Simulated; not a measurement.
# K2NaF6Mo, PBE: a self-consistent calculation at fixed positions

Program: an electronic-structure code (development build), plane waves with its own PAW datasets. The cell matches entry 1527543 of the Crystallography Open Database, at 0.992 times its volume per atom.

## Input

Lengths are in Å, energies in eV and positions fractional. Keys for the starting density, mixing and convergence are left out.

```yaml
crystal:
  lattice:
    - [0.0, 4.239214, 4.239214]
    - [4.239214, 0.0, 4.239214]
    - [4.239214, 4.239214, 0.0]
  atoms:
    - { symbol: K, position: [0.25, 0.25, 0.25] }
    - { symbol: K, position: [0.75, 0.75, 0.75] }
    - { symbol: Na, position: [0.5, 0.5, 0.5] }
    - { symbol: F, position: [0.76, 0.24, 0.24] }
    - { symbol: F, position: [0.24, 0.76, 0.24] }
    - { symbol: F, position: [0.24, 0.76, 0.76] }
    - { symbol: F, position: [0.76, 0.24, 0.76] }
    - { symbol: F, position: [0.24, 0.24, 0.76] }
    - { symbol: F, position: [0.76, 0.76, 0.24] }
    - { symbol: Mo, position: [0.0, 0.0, 0.0] }
kpoints:
  mp_grid: { grid: [4, 4, 4], shift: [0.0, 0.0, 0.0] }
magnetization:
  spin_polarized: false
scf:
  occupations: { method: cold, width: 0.0203 }
  lower_state_search: "off"
hamiltonian:
  pseudopotentials: { kind: paw }
  xc: pbe
basis:
  ecutwfc: 420
```

## Result

- Free energy: -14376.2189 eV per cell, -1437.6219 eV per atom (its zero depends on the PAW datasets)
- Energy extrapolated to zero smearing: -14376.2182 eV per cell
- Valence electrons: 83
- k-points at the start of the run: 8
- Spin: not polarised

Electrons near each atom are the smooth valence density's integral over a sphere (radii in Å: K 1.40, Na 1.40, F 0.96, Mo 1.40). The spheres may overlap, only waves up to 11 Å⁻¹ are summed, and the values aren't ionic charges.

| Atom | Electrons |
|---|---|
| K 1 | 7.79 |
| K 2 | 7.79 |
| Na 3 | 8.60 |
| F 4 | 6.72 |
| F 5 | 6.72 |
| F 6 | 6.72 |
| F 7 | 6.72 |
| F 8 | 6.72 |
| F 9 | 6.72 |
| Mo 10 | 12.95 |

Long-wave Fourier components of the smooth valence density, as its integral over the cell times exp(-iG·r), in electrons:

| h k l | d, Å | Re | Im |
|---|---|---|---|
| 0 0 1 | 4.895 | 5.40 | 0.00 |
| 0 1 0 | 4.895 | 5.40 | 0.00 |
| 1 0 0 | 4.895 | 5.40 | 0.00 |
| 1 1 1 | 4.895 | 5.40 | 0.00 |
| 0 1 1 | 4.239 | 17.3 | 0.00 |
| 1 0 1 | 4.239 | 17.3 | 0.00 |
| 1 1 0 | 4.239 | 17.3 | 0.00 |
| 0 1 -1 | 2.998 | 13.6 | 0.00 |
| 1 0 -1 | 2.998 | 13.6 | 0.00 |
| 1 1 2 | 2.998 | 13.6 | 0.00 |
| 1 2 1 | 2.998 | 13.6 | 0.00 |
| 1 -1 0 | 2.998 | 13.6 | 0.00 |
| 2 1 1 | 2.998 | 13.6 | 0.00 |
| 0 1 2 | 2.556 | -0.38 | 0.00 |

This state isn't known to be the ground state.
